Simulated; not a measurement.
# P2SrOs2, B3LYP: a self-consistent calculation at fixed positions

Program: an electronic-structure code (development build), plane waves with its own PAW datasets. The cell is a known structure type with other elements put in, at an estimated volume. It was generated, and needn't be a real material.

## Input

Lengths are in Å, energies in eV and positions fractional. Keys for the starting density, mixing and convergence are left out.

```yaml
crystal:
  lattice:
    - [0.0, 4.039722, 0.0]
    - [4.039722, 0.0, 0.0]
    - [2.019861, 2.019861, -5.57678]
  atoms:
    - { symbol: P, position: [0.375, 0.375, 0.25] }
    - { symbol: P, position: [0.625, 0.625, 0.75] }
    - { symbol: Sr, position: [0.0, 0.0, 0.0] }
    - { symbol: Os, position: [0.75, 0.25, 0.5] }
    - { symbol: Os, position: [0.25, 0.75, 0.5] }
kpoints:
  mp_grid: { grid: [3, 3, 2], shift: [0, 0, 0] }
magnetization:
  spin_polarized: false
scf:
  occupations: { method: fermi_dirac }
hamiltonian:
  pseudopotentials: { kind: paw }
  xc: b3lyp
basis:
  ecutwfc: 420
```

## Result

The hybrid ran on the mesh above. Its free energy and density were then corrected to a 5×5×3 mesh, by adding the change that a BLYP run showed between the two meshes.

- Free energy: -27872.8938 eV per cell, -5574.5788 eV per atom (its zero depends on the PAW datasets)
- Valence electrons: 52
- k-points at the start of the run: 8
- Spin: not polarised

Electrons near each atom are the smooth valence density's integral over a sphere (radii in Å: P 1.39, Sr 1.40, Os 1.40). The spheres may overlap, only waves up to 11 Å⁻¹ are summed, and the values aren't ionic charges.

| Atom | Electrons |
|---|---|
| P 1 | 4.94 |
| P 2 | 4.94 |
| Sr 3 | 8.10 |
| Os 4 | 15.02 |
| Os 5 | 15.02 |

Long-wave Fourier components of the smooth valence density, as its integral over the cell times exp(-iG·r), in electrons:

| h k l | d, Å | Re | Im |
|---|---|---|---|
| 0 0 1 | 5.577 | -19.4 | 0.00 |
| 0 1 0 | 3.798 | 2.16 | 0.00 |
| 0 1 1 | 3.798 | 2.16 | 0.00 |
| 1 0 0 | 3.798 | 2.16 | 0.00 |
| 1 0 1 | 3.798 | 2.16 | 0.00 |
| 1 1 1 | 2.857 | -9.76 | 0.00 |
| 1 -1 0 | 2.857 | -9.76 | 0.00 |
| 0 0 2 | 2.788 | 17.8 | 0.00 |
| 0 1 2 | 2.736 | 6.08 | 0.00 |
| 0 1 -1 | 2.736 | 6.08 | 0.00 |
| 1 0 2 | 2.736 | 6.08 | 0.00 |
| 1 0 -1 | 2.736 | 6.08 | 0.00 |
| 1 1 0 | 2.542 | 18.7 | 0.00 |
| 1 1 2 | 2.542 | 18.7 | 0.00 |

This state isn't known to be the ground state.
